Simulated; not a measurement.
# AuCl, PBE: a self-consistent calculation at fixed positions

Program: an electronic-structure code (development build), plane waves with its own PAW datasets. The cell is a known structure type with other elements put in, then strained and with its atoms displaced. It was generated, and needn't be a real material.

## Input

Lengths are in Å, energies in eV and positions fractional. Keys for the starting density, mixing and convergence are left out.

```yaml
crystal:
  lattice:
    - [3.593681, 0.027886, 0.000127]
    - [0.027886, 3.568539, 0.052072]
    - [0.000127, 0.052072, 3.519936]
  atoms:
    - { symbol: Au, position: [0.563974, 0.565596, 0.419745] }
    - { symbol: Cl, position: [0.944652, 0.975298, 0.100426] }
kpoints:
  mp_grid: { grid: [5, 5, 5], shift: [0.0, 0.0, 0.5] }
magnetization:
  spin_polarized: false
scf:
  occupations: { method: fermi_dirac }
  lower_state_search: "off"
hamiltonian:
  pseudopotentials: { kind: paw }
  xc: pbe
basis:
  ecutwfc: 420
```

## Result

- Free energy: -14227.9976 eV per cell, -7113.9988 eV per atom (its zero depends on the PAW datasets)
- Energy extrapolated to zero smearing: -14227.9910 eV per cell
- Valence electrons: 26
- k-points at the start of the run: 63
- Spin: not polarised

Electrons near each atom are the smooth valence density's integral over a sphere (radii in Å: Au 1.40, Cl 1.28). The spheres may overlap, only waves up to 11 Å⁻¹ are summed, and the values aren't ionic charges.

| Atom | Electrons |
|---|---|
| Au 1 | 17.69 |
| Cl 2 | 6.24 |

Long-wave Fourier components of the smooth valence density, as the integral over the cell of the density times exp(-iG·r), in electrons:

| h k l | d, Å | Re | Im |
|---|---|---|---|
| 1 0 0 | 3.593 | -8.28 | 6.74 |
| 0 1 0 | 3.567 | -7.99 | 6.04 |
| 0 0 1 | 3.519 | -8.16 | -8.89 |
| 1 1 0 | 2.551 | 9.20 | -6.07 |
| 0 1 1 | 2.543 | 12.2 | -0.27 |
| 1 0 -1 | 2.514 | 7.49 | -5.67 |
| 1 0 1 | 2.514 | 12.2 | 0.30 |
| 1 -1 0 | 2.512 | 12.3 | 0.59 |
| 0 1 -1 | 2.469 | 7.60 | -5.95 |
| 1 1 1 | 2.086 | -5.72 | 2.17 |
| 1 -1 -1 | 2.065 | -5.58 | 4.70 |
| 1 1 -1 | 2.046 | -1.20 | 8.67 |
| 1 -1 1 | 2.025 | -5.04 | -4.21 |
| 2 0 0 | 1.797 | 4.76 | -3.66 |

This state isn't known to be the ground state.
